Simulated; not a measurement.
# SmRh3Os, a composed functional: a self-consistent calculation at fixed positions

Program: an electronic-structure code (development build), plane waves with its own PAW datasets. The cell is a known structure type with other elements put in, at an estimated volume. It was generated, and needn't be a real material.

## Input

Lengths are in Å, energies in eV and positions fractional. Keys for the starting density, mixing and convergence are left out.

```yaml
crystal:
  lattice:
    - [4.37270815, 0.0, 0.0]
    - [0.0, 4.37270815, 0.0]
    - [0.0, 0.0, 4.37270815]
  atoms:
    - { symbol: Sm, position: [0.0, 0.0, 0.0], spin: 5.0 }
    - { symbol: Rh, position: [0.0, 0.5, 0.5], spin: 1.0 }
    - { symbol: Rh, position: [0.5, 0.0, 0.5], spin: 1.0 }
    - { symbol: Rh, position: [0.5, 0.5, 0.0], spin: 1.0 }
    - { symbol: Os, position: [0.5, 0.5, 0.5], spin: 2.0 }
kpoints:
  mp_grid: { grid: [4, 4, 4], shift: [0, 0, 0] }
magnetization:
  spin_polarized: true
scf:
  occupations: { method: fermi_dirac }
hamiltonian:
  pseudopotentials: { kind: paw }
  xc: { exchange: pbe, correlation: pbe, exx: { coeff: 0.08 } }
basis:
  ecutwfc: 420
```

## Result

- Free energy: -38833.0453 eV per cell, -7766.6091 eV per atom (its zero depends on the PAW datasets)
- Energy extrapolated to zero smearing: -38832.9739 eV per cell
- Valence electrons: 83
- k-points at the start of the run: 10
- Spin: collinear
- Total spin moment of the cell: about 5.6 μB

Electrons near each atom are the smooth valence density's integral over a sphere (radii in Å: Sm 1.40, Rh 1.40, Os 1.40). The spheres may overlap, only waves up to 11 Å⁻¹ are summed, and the values aren't ionic charges. The spin moments are the program's own, from other spheres that don't overlap.

| Atom | Electrons | Spin moment, μB |
|---|---|---|
| Sm 1 | 13.78 | 5.50 |
| Rh 2 | 17.02 | -0.02 |
| Rh 3 | 17.02 | -0.01 |
| Rh 4 | 17.02 | -0.02 |
| Os 5 | 16.68 | -0.01 |

Long-wave Fourier components of the smooth valence density, as its integral over the cell times exp(-iG·r), in electrons:

| h k l | d, Å | Re | Im |
|---|---|---|---|
| 0 0 1 | 4.373 | -14.0 | 0.00 |
| 0 1 0 | 4.373 | -14.0 | 0.00 |
| 1 0 0 | 4.373 | -14.0 | 0.00 |
| 0 1 1 | 3.092 | 7.25 | 0.00 |
| 0 1 -1 | 3.092 | 7.25 | 0.00 |
| 1 0 1 | 3.092 | 7.25 | 0.00 |
| 1 0 -1 | 3.092 | 7.25 | 0.00 |
| 1 1 0 | 3.092 | 7.25 | 0.00 |
| 1 -1 0 | 3.092 | 7.24 | 0.00 |
| 1 1 1 | 2.525 | 27.1 | 0.00 |
| 1 1 -1 | 2.525 | 27.1 | 0.00 |
| 1 -1 1 | 2.525 | 27.1 | 0.00 |
| 1 -1 -1 | 2.525 | 27.1 | 0.00 |
| 0 0 2 | 2.186 | 34.7 | 0.00 |

This state isn't known to be the ground state. An open f shell has many self-consistent states, and a run often ends in a higher one.
